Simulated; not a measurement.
# NaBiRbCsCl6, PBE: a self-consistent calculation at fixed positions

Program: an electronic-structure code (development build), plane waves with its own PAW datasets. The cell is a crystal's, with a point defect. It was generated, and needn't be a real material.

## Input

Lengths are in Å, energies in eV and positions fractional. Keys for the starting density, mixing and convergence are left out.

```yaml
crystal:
  lattice:
    - [0.066844, 5.245297, 5.291964]
    - [5.515307, 0.078969, 5.279839]
    - [5.549059, 5.266924, 0.045217]
  atoms:
    - { symbol: Na, position: [0.919424, 0.008533, 0.009465] }
    - { symbol: Bi, position: [0.473574, 0.505089, 0.508062] }
    - { symbol: Rb, position: [0.261015, 0.22758, 0.233897] }
    - { symbol: Cs, position: [0.737967, 0.742894, 0.761966] }
    - { symbol: Cl, position: [0.775436, 0.238161, 0.241756] }
    - { symbol: Cl, position: [0.256344, 0.774082, 0.285233] }
    - { symbol: Cl, position: [0.285687, 0.74161, 0.742223] }
    - { symbol: Cl, position: [0.725259, 0.275119, 0.725948] }
    - { symbol: Cl, position: [0.247234, 0.253912, 0.733949] }
    - { symbol: Cl, position: [0.741362, 0.749862, 0.29056] }
kpoints:
  mp_grid: { grid: [3, 3, 3], shift: [0.5, 0.5, 0.5] }
magnetization:
  spin_polarized: true
scf:
  occupations: { method: fermi_dirac, width: 0.0101 }
hamiltonian:
  pseudopotentials: { kind: paw }
  xc: pbe
total_charge: -2
basis:
  ecutwfc: 420
```

## Result

- Free energy: -29297.5417 eV per cell, -2929.7542 eV per atom (its zero depends on the PAW datasets)
- Energy extrapolated to zero smearing: -29297.5404 eV per cell
- Valence electrons: 86
- k-points at the start of the run: 14
- Spin: collinear, with every site's spin moment under 0.01 μB

Electrons near each atom are the smooth valence density's integral over a sphere (radii in Å: Na 1.40, Bi 1.40, Rb 1.40, Cs 1.40, Cl 1.28). The spheres may overlap, only waves up to 11 Å⁻¹ are summed, and the values aren't ionic charges.

| Atom | Electrons |
|---|---|
| Na 1 | 8.51 |
| Bi 2 | 13.19 |
| Rb 3 | 7.46 |
| Cs 4 | 6.72 |
| Cl 5 | 6.27 |
| Cl 6 | 6.40 |
| Cl 7 | 6.30 |
| Cl 8 | 6.37 |
| Cl 9 | 6.30 |
| Cl 10 | 6.32 |

Long-wave Fourier components of the smooth valence density, as its integral over the cell times exp(-iG·r), in electrons:

| h k l | d, Å | Re | Im |
|---|---|---|---|
| 1 1 1 | 6.219 | -6.92 | 2.69 |
| 0 0 1 | 6.147 | -7.51 | -0.11 |
| 1 0 0 | 6.118 | -7.97 | 1.38 |
| 0 1 0 | 6.096 | -3.72 | -0.49 |
| 0 1 1 | 5.498 | 18.2 | -7.78 |
| 1 1 0 | 5.263 | 17.6 | 0.95 |
| 1 0 1 | 5.216 | 18.1 | 2.19 |
| 1 1 2 | 3.820 | 17.3 | 4.56 |
| 1 2 1 | 3.813 | 16.2 | 3.23 |
| 1 0 -1 | 3.791 | 16.1 | 7.75 |
| 1 -1 0 | 3.749 | 16.3 | 5.57 |
| 2 1 1 | 3.725 | 14.6 | 7.44 |
| 0 1 -1 | 3.685 | 17.5 | 1.54 |
| 1 2 2 | 3.312 | -1.66 | 2.08 |

This state isn't known to be the ground state.
